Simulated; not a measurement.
# TbPb2SbO4, PBE: a self-consistent calculation at fixed positions

Program: an electronic-structure code (development build), plane waves with its own PAW datasets. The cell is a known structure type with other elements put in, at an estimated volume. It was generated, and needn't be a real material.

## Input

Lengths are in Å, energies in eV and positions fractional. Keys for the starting density, mixing and convergence are left out.

```yaml
crystal:
  lattice:
    - [3.886723, 0.0, 0.0]
    - [0.0, 3.886723, 0.0]
    - [0.0, 0.0, 8.968044]
  atoms:
    - { symbol: Tb, position: [0.0, 0.0, 0.0] }
    - { symbol: Pb, position: [0.5, 0.5, 0.7182] }
    - { symbol: Pb, position: [0.5, 0.5, 0.2818] }
    - { symbol: Sb, position: [0.0, 0.0, 0.5] }
    - { symbol: O, position: [0.5, 0.0, 0.842] }
    - { symbol: O, position: [0.0, 0.5, 0.842] }
    - { symbol: O, position: [0.5, 0.0, 0.158] }
    - { symbol: O, position: [0.0, 0.5, 0.158] }
kpoints:
  mp_grid: { grid: [5, 5, 2], shift: [0.0, 0.0, 0.0] }
magnetization:
  spin_polarized: false
scf:
  occupations: { method: fermi_dirac }
  lower_state_search: "off"
hamiltonian:
  pseudopotentials: { kind: paw }
  xc: pbe
basis:
  ecutwfc: 420
```

## Result

- Free energy: -42506.4424 eV per cell, -5313.3053 eV per atom (its zero depends on the PAW datasets)
- Energy extrapolated to zero smearing: -42506.0826 eV per cell
- Valence electrons: 86
- k-points at the start of the run: 12
- Spin: not polarised

Electrons near each atom are the smooth valence density's integral over a sphere (radii in Å: Tb 1.40, Pb 1.40, Sb 1.40, O 0.95). The spheres may overlap, only waves up to 11 Å⁻¹ are summed, and the values aren't ionic charges.

| Atom | Electrons |
|---|---|
| Tb 1 | 16.83 |
| Pb 2 | 12.06 |
| Pb 3 | 12.06 |
| Sb 4 | 12.91 |
| O 5 | 5.64 |
| O 6 | 5.64 |
| O 7 | 5.64 |
| O 8 | 5.64 |

Long-wave Fourier components of the smooth valence density, as its integral over the cell times exp(-iG·r), in electrons:

| h k l | d, Å | Re | Im |
|---|---|---|---|
| 0 0 1 | 8.968 | 11.4 | 0.00 |
| 0 0 2 | 4.484 | -1.20 | 0.00 |
| 0 1 0 | 3.887 | 5.76 | 0.00 |
| 1 0 0 | 3.887 | 5.76 | 0.00 |
| 0 1 1 | 3.566 | 6.64 | 0.00 |
| 0 1 -1 | 3.566 | 6.64 | 0.00 |
| 1 0 1 | 3.566 | 6.64 | 0.00 |
| 1 0 -1 | 3.566 | 6.64 | 0.00 |
| 0 0 3 | 2.989 | -6.47 | 0.00 |
| 0 1 2 | 2.937 | 33.4 | 0.00 |
| 0 1 -2 | 2.937 | 33.4 | 0.00 |
| 1 0 2 | 2.937 | 33.4 | 0.00 |
| 1 0 -2 | 2.937 | 33.4 | 0.00 |
| 1 1 0 | 2.748 | 15.5 | 0.00 |

This state isn't known to be the ground state.
